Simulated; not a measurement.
# Nb4Se8Ga, r2SCAN: a self-consistent calculation at fixed positions

Program: an electronic-structure code (development build), plane waves with its own PAW datasets. The cell is a crystal's, with a point defect. It was generated, and needn't be a real material.

## Input

Lengths are in Å, energies in eV and positions fractional. Keys for the starting density, mixing and convergence are left out.

```yaml
crystal:
  lattice:
    - [-0.107167, 5.112211, 5.110296]
    - [5.057133, -0.284309, 5.287438]
    - [5.075706, 5.307925, -0.302881]
  atoms:
    - { symbol: Nb, position: [0.408071, 0.399348, 0.389196] }
    - { symbol: Nb, position: [0.805686, 0.401731, 0.397659] }
    - { symbol: Nb, position: [0.395559, 0.388607, 0.807682] }
    - { symbol: Se, position: [0.389064, 0.808078, 0.408171] }
    - { symbol: Se, position: [0.640545, 0.644876, 0.624217] }
    - { symbol: Se, position: [0.099119, 0.623974, 0.647143] }
    - { symbol: Nb, position: [0.645339, 0.630765, 0.102188] }
    - { symbol: Se, position: [0.645037, 0.086205, 0.627825] }
    - { symbol: Se, position: [0.151424, 0.128559, 0.125072] }
    - { symbol: Se, position: [0.6022, 0.125208, 0.131498] }
    - { symbol: Se, position: [0.135487, 0.134589, 0.602646] }
    - { symbol: Se, position: [0.137062, 0.596288, 0.125367] }
    - { symbol: Ga, position: [0.997341, 0.988774, 0.007091] }
kpoints:
  mp_grid: { grid: [3, 3, 3], shift: [0.0, 0.5, 0.5] }
magnetization:
  spin_polarized: false
scf:
  occupations: { method: cold, width: 0.26 }
  lower_state_search: "off"
hamiltonian:
  pseudopotentials: { kind: paw }
  xc: r2scan
total_charge: 2
basis:
  ecutwfc: 500
```

## Result

- Free energy: -65895.2637 eV per cell, -5068.8664 eV per atom (its zero depends on the PAW datasets)
- Energy extrapolated to zero smearing: -65895.2563 eV per cell
- Valence electrons: 191
- k-points at the start of the run: 14
- Spin: not polarised

Electrons near each atom are the smooth valence density's integral over a sphere (radii in Å: Nb 1.40, Se 1.40, Ga 1.40). The spheres may overlap, only waves up to 11 Å⁻¹ are summed, and the values aren't ionic charges.

| Atom | Electrons |
|---|---|
| Nb 1 | 11.29 |
| Nb 2 | 11.34 |
| Nb 3 | 11.16 |
| Se 4 | 14.97 |
| Se 5 | 15.09 |
| Se 6 | 15.10 |
| Nb 7 | 11.30 |
| Se 8 | 15.10 |
| Se 9 | 15.01 |
| Se 10 | 15.01 |
| Se 11 | 14.95 |
| Se 12 | 15.05 |
| Ga 13 | 12.03 |

Long-wave Fourier components of the smooth valence density, as its integral over the cell times exp(-iG·r), in electrons:

| h k l | d, Å | Re | Im |
|---|---|---|---|
| 0 0 1 | 6.273 | -15.4 | -8.61 |
| 0 1 0 | 6.243 | -5.47 | -6.86 |
| 1 0 0 | 5.987 | -10.3 | -13.4 |
| 1 1 1 | 5.823 | -11.8 | 14.6 |
| 1 0 1 | 5.335 | 14.8 | -0.36 |
| 1 1 0 | 5.333 | 7.93 | 1.67 |
| 0 1 1 | 5.118 | 10.9 | -7.14 |
| 0 1 -1 | 3.954 | 14.5 | -4.12 |
| 1 0 -1 | 3.740 | 21.2 | -6.11 |
| 1 -1 0 | 3.728 | 6.38 | 1.41 |
| 1 1 2 | 3.660 | 21.0 | 2.15 |
| 1 2 1 | 3.647 | 7.10 | 0.01 |
| 2 1 1 | 3.613 | 14.5 | 3.21 |
| 1 1 -1 | 3.303 | 15.0 | 22.0 |

This state isn't known to be the ground state.
